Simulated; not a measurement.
# K3Au3Sb2, r2SCAN: a self-consistent calculation at fixed positions

Program: an electronic-structure code (development build), plane waves with its own PAW datasets. The cell is a crystal's, with a point defect. It was generated, and needn't be a real material.

## Input

Lengths are in Å, energies in eV and positions fractional. Keys for the starting density, mixing and convergence are left out.

```yaml
crystal:
  lattice:
    - [6.38776, 0.019307, 0.06506]
    - [-3.17716, 5.597216, -0.052641]
    - [-3.113009, 1.832427, 6.993785]
  atoms:
    - { symbol: K, position: [0.514218, 0.514133, 0.50527] }
    - { symbol: Au, position: [0.522208, 0.037269, 0.002187] }
    - { symbol: K, position: [0.009018, 0.508381, 0.0005] }
    - { symbol: Au, position: [0.499389, 0.479484, 0.959317] }
    - { symbol: Sb, position: [0.246431, 0.760224, 0.717142] }
    - { symbol: Sb, position: [0.720655, 0.194423, 0.267903] }
    - { symbol: Au, position: [0.064748, 0.903648, 0.246923] }
    - { symbol: K, position: [0.933985, 0.064871, 0.734792] }
kpoints:
  mp_grid: { grid: [4, 4, 3], shift: [0.0, 0.0, 0.5] }
magnetization:
  spin_polarized: false
scf:
  occupations: { method: fermi_dirac }
  lower_state_search: "off"
hamiltonian:
  pseudopotentials: { kind: paw }
  xc: r2scan
basis:
  ecutwfc: 500
```

## Result

- Free energy: -57115.8535 eV per cell, -7139.4817 eV per atom (its zero depends on the PAW datasets)
- Energy extrapolated to zero smearing: -57115.8085 eV per cell
- Valence electrons: 114
- k-points at the start of the run: 26
- Spin: not polarised

Electrons near each atom are the smooth valence density's integral over a sphere (radii in Å: K 1.40, Au 1.40, Sb 1.40). The spheres may overlap, only waves up to 11 Å⁻¹ are summed, and the values aren't ionic charges.

| Atom | Electrons |
|---|---|
| K 1 | 7.80 |
| Au 2 | 18.03 |
| K 3 | 8.05 |
| Au 4 | 17.86 |
| Sb 5 | 13.15 |
| Sb 6 | 13.32 |
| Au 7 | 17.65 |
| K 8 | 7.84 |

Long-wave Fourier components of the smooth valence density, as its integral over the cell times exp(-iG·r), in electrons:

| h k l | d, Å | Re | Im |
|---|---|---|---|
| 0 0 1 | 7.032 | 29.5 | -5.43 |
| 0 1 0 | 5.429 | 10.5 | 2.45 |
| 1 0 0 | 5.400 | -12.7 | -1.39 |
| 1 -1 -1 | 5.325 | 4.33 | -4.96 |
| 1 -1 0 | 4.946 | -11.0 | -10.9 |
| 0 1 1 | 4.935 | -11.7 | -21.1 |
| 1 0 -1 | 4.892 | -31.8 | 11.7 |
| 0 1 -1 | 3.856 | 8.77 | 7.04 |
| 1 0 1 | 3.856 | -2.60 | -7.23 |
| 1 -1 -2 | 3.777 | 6.00 | -3.71 |
| 0 0 2 | 3.516 | -1.65 | 2.37 |
| 1 -1 1 | 3.391 | -20.9 | -2.84 |
| 0 1 2 | 3.359 | -22.4 | -16.0 |
| 1 0 -2 | 3.339 | -33.4 | 12.0 |

This state isn't known to be the ground state.
